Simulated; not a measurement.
# Se2Rb2, a composed functional: a self-consistent calculation at fixed positions

Program: an electronic-structure code (development build), plane waves with its own PAW datasets. The cell is a known structure type with other elements put in, then strained and with its atoms displaced. It was generated, and needn't be a real material.

## Input

Lengths are in Å, energies in eV and positions fractional. Keys for the starting density, mixing and convergence are left out.

```yaml
crystal:
  lattice:
    - [4.485239, 0.056223, -0.048416]
    - [-2.193929, 3.94351, -0.020699]
    - [-0.118811, -2.740227, 8.030139]
  atoms:
    - { symbol: Se, position: [0.261109, 0.489772, 0.729444] }
    - { symbol: Se, position: [0.822098, 0.52729, 0.287123] }
    - { symbol: Rb, position: [0.561236, 0.072722, 0.51212] }
    - { symbol: Rb, position: [0.995199, 0.016287, 0.022382] }
kpoints:
  mp_grid: { grid: [3, 3, 1], shift: [0, 0, 0] }
magnetization:
  spin_polarized: false
scf:
  occupations: { method: fermi_dirac }
hamiltonian:
  pseudopotentials: { kind: paw }
  xc:
    exchange: pbe
    correlation: pbe
    exx: [{ coeff: 0.224, omega: 0.783 }, { coeff: 0.106 }]
basis:
  ecutwfc: 420
```

## Result

The hybrid ran on the mesh above. Its free energy and density were then corrected to a 5×5×3 mesh, by adding the change that a PBE run showed between the two meshes.

- Free energy: -17479.8917 eV per cell, -4369.9729 eV per atom (its zero depends on the PAW datasets)
- Valence electrons: 50
- k-points at the start of the run: 5
- Spin: not polarised

Electrons near each atom are the smooth valence density's integral over a sphere (radii in Å: Se 1.40, Rb 1.40). The spheres may overlap, only waves up to 11 Å⁻¹ are summed, and the values aren't ionic charges.

| Atom | Electrons |
|---|---|
| Se 1 | 14.80 |
| Se 2 | 14.82 |
| Rb 3 | 7.55 |
| Rb 4 | 7.48 |

Long-wave Fourier components of the smooth valence density, as the integral over the cell of the density times exp(-iG·r), in electrons:

| h k l | d, Å | Re | Im |
|---|---|---|---|
| 0 0 1 | 7.997 | -5.55 | -0.22 |
| 0 0 2 | 3.999 | -12.7 | 0.08 |
| 0 1 -1 | 3.931 | 1.98 | 2.25 |
| 1 0 0 | 3.875 | 5.04 | 0.99 |
| 1 -1 0 | 3.819 | -1.85 | 0.70 |
| 1 0 -1 | 3.782 | -13.9 | 4.45 |
| 0 1 0 | 3.744 | -14.5 | -1.55 |
| 1 -1 1 | 3.670 | -12.5 | 6.02 |
| 0 1 -2 | 3.345 | 31.7 | 0.56 |
| 1 -1 -1 | 3.259 | 31.5 | -1.63 |
| 1 0 1 | 3.252 | 29.0 | -9.13 |
| 1 0 -2 | 3.093 | 3.59 | 1.70 |
| 0 1 1 | 3.026 | 6.83 | 0.45 |
| 1 -1 2 | 2.999 | 8.68 | -3.09 |

This state isn't known to be the ground state.
